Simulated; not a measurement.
# Rb2F6Tl, r2SCAN: a self-consistent calculation at fixed positions

Program: an electronic-structure code (development build), plane waves with its own PAW datasets. The cell is a crystal's, with a point defect. It was generated, and needn't be a real material.

## Input

Lengths are in Å, energies in eV and positions fractional. Keys for the starting density, mixing and convergence are left out.

```yaml
crystal:
  lattice:
    - [0.023038, 6.531617, -0.025081]
    - [6.502705, 0.023038, -0.062672]
    - [3.308124, 3.295437, -4.851242]
  atoms:
    - { symbol: Rb, position: [0.49545, 0.497197, 0.005263] }
    - { symbol: F, position: [0.211094, 0.218666, 0.586377] }
    - { symbol: F, position: [0.793406, 0.796858, 0.416874] }
    - { symbol: Rb, position: [0.755612, 0.253749, 0.486775] }
    - { symbol: F, position: [0.99624, 0.286285, 0.999318] }
    - { symbol: F, position: [0.293858, 0.000126, 0.009279] }
    - { symbol: F, position: [0.998233, 0.706953, 0.010738] }
    - { symbol: F, position: [0.712174, 0.001324, 0.000447] }
    - { symbol: Tl, position: [0.00242, 0.998723, 0.011343] }
kpoints:
  mp_grid: { grid: [4, 4, 4], shift: [0.5, 0.5, 0.5] }
magnetization:
  spin_polarized: false
scf:
  occupations: { method: fermi_dirac }
  lower_state_search: "off"
hamiltonian:
  pseudopotentials: { kind: paw }
  xc: r2scan
total_charge: -2
basis:
  ecutwfc: 500
```

## Result

- Free energy: -22864.7964 eV per cell, -2540.5329 eV per atom (its zero depends on the PAW datasets)
- Energy extrapolated to zero smearing: -22864.7765 eV per cell
- Valence electrons: 75
- k-points at the start of the run: 32
- Spin: not polarised

Electrons near each atom are the smooth valence density's integral over a sphere (radii in Å: Rb 1.40, F 0.96, Tl 1.40). The spheres may overlap, only waves up to 11 Å⁻¹ are summed, and the values aren't ionic charges.

| Atom | Electrons |
|---|---|
| Rb 1 | 7.48 |
| F 2 | 6.78 |
| F 3 | 6.82 |
| Rb 4 | 7.52 |
| F 5 | 6.88 |
| F 6 | 6.84 |
| F 7 | 6.84 |
| F 8 | 6.82 |
| Tl 9 | 12.79 |

Long-wave Fourier components of the smooth valence density, as its integral over the cell times exp(-iG·r), in electrons:

| h k l | d, Å | Re | Im |
|---|---|---|---|
| 0 1 1 | 5.434 | 17.4 | 5.48 |
| 1 0 1 | 5.421 | 17.0 | -7.56 |
| 1 0 0 | 5.384 | 17.1 | 6.52 |
| 0 1 0 | 5.339 | 16.6 | -6.93 |
| 0 0 1 | 4.807 | 24.4 | -2.10 |
| 1 1 1 | 4.624 | 16.0 | -1.56 |
| 1 -1 0 | 4.592 | 15.7 | 0.43 |
| 1 1 2 | 3.364 | 1.51 | 0.48 |
| 1 -1 -1 | 3.334 | 1.67 | -0.45 |
| 1 -1 1 | 3.307 | -0.01 | -0.46 |
| 1 1 0 | 3.301 | 0.87 | 0.50 |
| 2 0 1 | 3.266 | 30.0 | -0.34 |
| 0 2 1 | 3.251 | 29.4 | -2.05 |
| 0 1 2 | 2.896 | 4.22 | -4.72 |

This state isn't known to be the ground state.
